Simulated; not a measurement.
# Au2Br6Cs2, a composed functional: a self-consistent calculation at fixed positions

Program: an electronic-structure code (development build), plane waves with its own PAW datasets. The cell is strained, with displaced atoms. It was generated, and needn't be a real material.

## Input

Lengths are in Å, energies in eV and positions fractional. Keys for the starting density, mixing and convergence are left out.

```yaml
crystal:
  lattice:
    - [0.019728, 7.787483, -0.041555]
    - [7.81101, 0.019728, -0.014491]
    - [3.925929, 3.933886, -5.581679]
  atoms:
    - { symbol: Au, position: [0.01124, 0.021681, 0.974844] }
    - { symbol: Au, position: [0.492572, 0.497141, 0.99675] }
    - { symbol: Br, position: [0.218051, 0.209963, 0.00034] }
    - { symbol: Br, position: [0.194587, 0.760521, 0.025619] }
    - { symbol: Br, position: [0.776604, 0.782907, 0.009135] }
    - { symbol: Br, position: [0.788152, 0.225664, 0.009661] }
    - { symbol: Br, position: [0.696249, 0.709453, 0.585526] }
    - { symbol: Br, position: [0.288532, 0.28092, 0.439144] }
    - { symbol: Cs, position: [0.748816, 0.246331, 0.506549] }
    - { symbol: Cs, position: [0.257334, 0.759957, 0.469196] }
kpoints:
  mp_grid: { grid: [3, 3, 3], shift: [0.0, 0.0, 0.0] }
magnetization:
  spin_polarized: false
scf:
  occupations: { method: methfessel_paxton, width: 0.055 }
  lower_state_search: "off"
hamiltonian:
  pseudopotentials: { kind: paw }
  xc:
    exchange: { pbe: { weight: 1.0, kappa: 1.268, mu: 0.1993 } }
    correlation: pbesol
basis:
  ecutwfc: 420
```

## Result

- Free energy: -54323.6484 eV per cell, -5432.3648 eV per atom (its zero depends on the PAW datasets)
- Energy extrapolated to zero smearing: -54323.6484 eV per cell
- Valence electrons: 98
- k-points at the start of the run: 14
- Spin: not polarised

Electrons near each atom are the smooth valence density's integral over a sphere (radii in Å: Au 1.40, Br 1.40, Cs 1.40). The spheres may overlap, only waves up to 11 Å⁻¹ are summed, and the values aren't ionic charges.

| Atom | Electrons |
|---|---|
| Au 1 | 18.09 |
| Au 2 | 17.92 |
| Br 3 | 6.21 |
| Br 4 | 6.11 |
| Br 5 | 6.13 |
| Br 6 | 6.18 |
| Br 7 | 6.26 |
| Br 8 | 6.15 |
| Cs 9 | 6.69 |
| Cs 10 | 6.69 |

Long-wave Fourier components of the smooth valence density, as its integral over the cell times exp(-iG·r), in electrons:

| h k l | d, Å | Re | Im |
|---|---|---|---|
| 1 0 1 | 6.409 | 1.92 | 0.13 |
| 0 1 1 | 6.400 | 3.00 | -0.22 |
| 0 1 0 | 6.378 | 1.64 | -2.51 |
| 1 0 0 | 6.344 | 1.66 | -1.89 |
| 0 0 1 | 5.553 | 31.8 | 1.17 |
| 1 1 1 | 5.529 | 31.7 | -0.09 |
| 1 -1 0 | 5.501 | 31.6 | 1.54 |
| 1 1 2 | 3.938 | 30.0 | 3.76 |
| 1 -1 1 | 3.918 | 29.4 | 5.46 |
| 0 2 1 | 3.905 | 29.9 | -0.51 |
| 1 -1 -1 | 3.898 | 30.5 | -3.25 |
| 1 1 0 | 3.898 | 29.9 | -2.39 |
| 2 0 1 | 3.893 | 30.3 | 2.31 |
| 1 0 2 | 3.358 | 8.04 | 1.38 |

This state isn't known to be the ground state.
